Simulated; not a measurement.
# TmPd3Si, a composed functional: a self-consistent calculation at fixed positions

Program: an electronic-structure code (development build), plane waves with its own PAW datasets. The cell is a known structure type with other elements put in, at an estimated volume. It was generated, and needn't be a real material.

## Input

Lengths are in Å, energies in eV and positions fractional. Keys for the starting density, mixing and convergence are left out.

```yaml
crystal:
  lattice:
    - [4.257275, 0.0, 0.0]
    - [0.0, 4.257275, 0.0]
    - [0.0, 0.0, 4.257275]
  atoms:
    - { symbol: Tm, position: [0.0, 0.0, 0.0] }
    - { symbol: Pd, position: [0.0, 0.5, 0.5] }
    - { symbol: Pd, position: [0.5, 0.0, 0.5] }
    - { symbol: Pd, position: [0.5, 0.5, 0.0] }
    - { symbol: Si, position: [0.5, 0.5, 0.5] }
kpoints:
  mp_grid: { grid: [3, 3, 3], shift: [0, 0, 0] }
magnetization:
  spin_polarized: false
scf:
  occupations: { method: fermi_dirac, width: 0.0458 }
hamiltonian:
  pseudopotentials: { kind: paw }
  xc:
    exchange: hjs_pbesol
    correlation: pbesol
    exx: { coeff: 0.31, omega: 0.18 }
basis:
  ecutwfc: 420
```

## Result

The hybrid ran on the mesh above. Its free energy and density were then corrected to a 4×4×4 mesh, by adding the change that a PBEsol run showed between the two meshes.

- Free energy: -34256.1297 eV per cell, -6851.2259 eV per atom (its zero depends on the PAW datasets)
- Valence electrons: 81
- Spin: not polarised

Electrons near each atom are the smooth valence density's integral over a sphere (radii in Å: Tm 1.40, Pd 1.40, Si 1.40). The spheres may overlap, only waves up to 11 Å⁻¹ are summed, and the values aren't ionic charges.

| Atom | Electrons |
|---|---|
| Tm 1 | 20.70 |
| Pd 2 | 17.85 |
| Pd 3 | 17.85 |
| Pd 4 | 17.85 |
| Si 5 | 5.84 |

Long-wave Fourier components of the smooth valence density, as its integral over the cell times exp(-iG·r), in electrons:

| h k l | d, Å | Re | Im |
|---|---|---|---|
| 0 0 1 | 4.257 | 1.84 | 0.00 |
| 0 1 0 | 4.257 | 1.83 | 0.00 |
| 1 0 0 | 4.257 | 1.83 | 0.00 |
| 0 1 1 | 3.010 | 4.98 | 0.00 |
| 0 1 -1 | 3.010 | 4.98 | 0.00 |
| 1 0 1 | 3.010 | 4.98 | 0.00 |
| 1 0 -1 | 3.010 | 4.98 | 0.00 |
| 1 1 0 | 3.010 | 4.96 | 0.00 |
| 1 -1 0 | 3.010 | 4.99 | 0.00 |
| 1 1 1 | 2.458 | 42.2 | 0.00 |
| 1 1 -1 | 2.458 | 42.2 | 0.00 |
| 1 -1 1 | 2.458 | 42.2 | 0.00 |
| 1 -1 -1 | 2.458 | 42.2 | 0.00 |
| 0 0 2 | 2.129 | 36.5 | 0.00 |

This state isn't known to be the ground state.
